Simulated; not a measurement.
# AsO2H2, PBE: a self-consistent calculation at fixed positions

Program: an electronic-structure code (development build), plane waves with its own PAW datasets. The system is an isolated atom, molecule or cluster in a periodic box.

## Input

Lengths are in Å, energies in eV and positions fractional. Keys for the starting density, mixing and convergence are left out.

```yaml
crystal:
  lattice:
    - [13.404986, 0.0, 0.0]
    - [0.0, 13.404986, 0.0]
    - [0.0, 0.0, 13.404986]
  atoms:
    - { symbol: As, position: [0.5, 0.5, 0.5] }
    - { symbol: O, position: [0.615534396, 0.5, 0.580149737] }
    - { symbol: H, position: [0.603246008, 0.5, 0.651522232] }
    - { symbol: O, position: [0.384465604, 0.5, 0.580149737] }
    - { symbol: H, position: [0.396753992, 0.5, 0.651522232] }
kpoints:
  mp_grid: { grid: [1, 1, 1], shift: [0.0, 0.0, 0.0] }
magnetization:
  spin_polarized: false
scf:
  occupations: { method: fermi_dirac }
  lower_state_search: "off"
hamiltonian:
  pseudopotentials: { kind: paw }
  xc: pbe
total_charge: 1
basis:
  ecutwfc: 420
```

## Result

- Free energy: -6014.6825 eV per cell, -1202.9365 eV per atom (its zero depends on the PAW datasets)
- Energy extrapolated to zero smearing: -6014.6825 eV per cell
- Valence electrons: 28
- k-points at the start of the run: 1
- Spin: not polarised

Electrons near each atom are the smooth valence density's integral over a sphere (radii in Å: As 1.40, O 0.95, H 0.66). The spheres may overlap, only waves up to 11 Å⁻¹ are summed, and the values aren't ionic charges.

| Atom | Electrons |
|---|---|
| As 1 | 13.90 |
| O 2 | 5.72 |
| H 3 | 1.02 |
| O 4 | 5.72 |
| H 5 | 1.02 |

Long-wave Fourier components of the smooth valence density, as its integral over the cell times exp(-iG·r), in electrons:

| h k l | d, Å | Re | Im |
|---|---|---|---|
| 0 0 1 | 13.405 | -25.4 | 7.04 |
| 0 1 0 | 13.405 | -27.5 | 0.00 |
| 1 0 0 | 13.405 | -24.1 | 0.00 |
| 0 1 1 | 9.479 | 24.9 | -6.90 |
| 0 1 -1 | 9.479 | 24.9 | 6.90 |
| 1 0 1 | 9.479 | 22.1 | -5.23 |
| 1 0 -1 | 9.479 | 22.1 | 5.23 |
| 1 1 0 | 9.479 | 23.6 | 0.00 |
| 1 -1 0 | 9.479 | 23.6 | 0.00 |
| 1 1 1 | 7.739 | -21.6 | 5.13 |
| 1 1 -1 | 7.739 | -21.6 | -5.13 |
| 1 -1 1 | 7.739 | -21.6 | 5.13 |
| 1 -1 -1 | 7.739 | -21.6 | -5.13 |
| 0 0 2 | 6.702 | 18.9 | -11.2 |

This state isn't known to be the ground state.
